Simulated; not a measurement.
# Mg4N2O8, a composed functional: a self-consistent calculation at fixed positions

Program: an electronic-structure code (development build), plane waves with its own PAW datasets. The cell is a known structure type with other elements put in, at an estimated volume. It was generated, and needn't be a real material.

## Input

Lengths are in Å, energies in eV and positions fractional. Keys for the starting density, mixing and convergence are left out.

```yaml
crystal:
  lattice:
    - [0.0, 4.017569, 4.017569]
    - [4.017569, 0.0, 4.017569]
    - [4.017569, 4.017569, 0.0]
  atoms:
    - { symbol: Mg, position: [0.0, 0.0, 0.0] }
    - { symbol: Mg, position: [0.5, 0.0, 0.0] }
    - { symbol: Mg, position: [0.0, 0.0, 0.5] }
    - { symbol: Mg, position: [0.0, 0.5, 0.0] }
    - { symbol: "N", position: [0.625, 0.625, 0.625] }
    - { symbol: "N", position: [0.375, 0.375, 0.375] }
    - { symbol: O, position: [0.7498, 0.7498, 0.2506] }
    - { symbol: O, position: [0.2502, 0.7494, 0.2502] }
    - { symbol: O, position: [0.7498, 0.7498, 0.7498] }
    - { symbol: O, position: [0.7494, 0.2502, 0.2502] }
    - { symbol: O, position: [0.7498, 0.2506, 0.7498] }
    - { symbol: O, position: [0.2502, 0.2502, 0.7494] }
    - { symbol: O, position: [0.2506, 0.7498, 0.7498] }
    - { symbol: O, position: [0.2502, 0.2502, 0.2502] }
kpoints:
  mp_grid: { grid: [4, 4, 4], shift: [0.0, 0.0, 0.0] }
magnetization:
  spin_polarized: false
scf:
  occupations: { method: tetrahedron }
  lower_state_search: "off"
hamiltonian:
  pseudopotentials: { kind: paw }
  xc: { exchange: { pbe: 0.44, rpbe: 0.56 }, correlation: pbe }
basis:
  ecutwfc: 420
```

## Result

- Free energy: -13008.6161 eV per cell, -929.1869 eV per atom (its zero depends on the PAW datasets)
- Valence electrons: 98
- k-points at the start of the run: 8
- Spin: not polarised

Electrons near each atom are the smooth valence density's integral over a sphere (radii in Å: Mg 1.40, N 1.02, O 0.95). The spheres may overlap, only waves up to 11 Å⁻¹ are summed, and the values aren't ionic charges.

| Atom | Electrons |
|---|---|
| Mg 1 | 10.18 |
| Mg 2 | 10.18 |
| Mg 3 | 10.18 |
| Mg 4 | 10.18 |
| N 5 | 4.32 |
| N 6 | 4.32 |
| O 7 | 5.64 |
| O 8 | 5.64 |
| O 9 | 5.64 |
| O 10 | 5.64 |
| O 11 | 5.64 |
| O 12 | 5.64 |
| O 13 | 5.64 |
| O 14 | 5.64 |

Long-wave Fourier components of the smooth valence density, as its integral over the cell times exp(-iG·r), in electrons:

| h k l | d, Å | Re | Im |
|---|---|---|---|
| 0 0 1 | 4.639 | 11.0 | 0.00 |
| 0 1 0 | 4.639 | 11.0 | 0.00 |
| 1 0 0 | 4.639 | 11.0 | 0.00 |
| 1 1 1 | 4.639 | -11.0 | 0.00 |
| 0 1 -1 | 2.841 | 5.29 | 0.00 |
| 1 0 -1 | 2.841 | 5.29 | 0.00 |
| 1 1 2 | 2.841 | -5.29 | 0.00 |
| 1 2 1 | 2.841 | -5.29 | 0.00 |
| 1 -1 0 | 2.841 | 5.29 | 0.00 |
| 2 1 1 | 2.841 | -5.29 | 0.00 |
| 0 1 2 | 2.423 | 16.3 | 0.00 |
| 0 2 1 | 2.423 | 16.3 | 0.00 |
| 1 0 2 | 2.423 | 16.3 | 0.00 |
| 1 1 -1 | 2.423 | -16.3 | 0.00 |

This state isn't known to be the ground state.
